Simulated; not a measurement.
# YRh3B, a composed functional: a self-consistent calculation at fixed positions

Program: an electronic-structure code (development build), plane waves with its own PAW datasets. The cell matches entry 1511319 of the Crystallography Open Database, at 1.017 times its volume per atom.

## Input

Lengths are in Å, energies in eV and positions fractional. Keys for the starting density, mixing and convergence are left out.

```yaml
crystal:
  lattice:
    - [4.18773528, 0.0, 0.0]
    - [0.0, 4.18773528, 0.0]
    - [0.0, 0.0, 4.18773528]
  atoms:
    - { symbol: "Y", position: [0.0, 0.0, 0.0] }
    - { symbol: Rh, position: [0.0, 0.5, 0.5] }
    - { symbol: Rh, position: [0.5, 0.0, 0.5] }
    - { symbol: Rh, position: [0.5, 0.5, 0.0] }
    - { symbol: B, position: [0.5, 0.5, 0.5] }
kpoints:
  mp_grid: { grid: [4, 4, 4], shift: [0.0, 0.0, 0.0] }
magnetization:
  spin_polarized: false
scf:
  occupations: { method: methfessel_paxton, width: 0.0687 }
  lower_state_search: "off"
hamiltonian:
  pseudopotentials: { kind: paw }
  xc: { exchange: { pbe: 0.45, rpw86: 0.55 }, correlation: lyp }
basis:
  ecutwfc: 420
```

## Result

- Free energy: -23301.8858 eV per cell, -4660.3772 eV per atom (its zero depends on the PAW datasets)
- Energy extrapolated to zero smearing: -23301.8852 eV per cell
- Valence electrons: 65
- k-points at the start of the run: 10
- Spin: not polarised

Electrons near each atom are the smooth valence density's integral over a sphere (radii in Å: Y 1.40, Rh 1.40, B 1.15). The spheres may overlap, only waves up to 11 Å⁻¹ are summed, and the values aren't ionic charges.

| Atom | Electrons |
|---|---|
| Y 1 | 9.01 |
| Rh 2 | 16.50 |
| Rh 3 | 16.50 |
| Rh 4 | 16.50 |
| B 5 | 3.45 |

Long-wave Fourier components of the smooth valence density, as its integral over the cell times exp(-iG·r), in electrons:

| h k l | d, Å | Re | Im |
|---|---|---|---|
| 0 0 1 | 4.188 | -8.08 | 0.00 |
| 0 1 0 | 4.188 | -8.08 | 0.00 |
| 1 0 0 | 4.188 | -8.08 | 0.00 |
| 0 1 1 | 2.961 | -4.12 | 0.00 |
| 0 1 -1 | 2.961 | -4.12 | 0.00 |
| 1 0 1 | 2.961 | -4.12 | 0.00 |
| 1 0 -1 | 2.961 | -4.12 | 0.00 |
| 1 1 0 | 2.961 | -4.12 | 0.00 |
| 1 -1 0 | 2.961 | -4.12 | 0.00 |
| 1 1 1 | 2.418 | 28.9 | 0.00 |
| 1 1 -1 | 2.418 | 28.9 | 0.00 |
| 1 -1 1 | 2.418 | 28.9 | 0.00 |
| 1 -1 -1 | 2.418 | 28.9 | 0.00 |
| 0 0 2 | 2.094 | 25.1 | 0.00 |

This state isn't known to be the ground state.
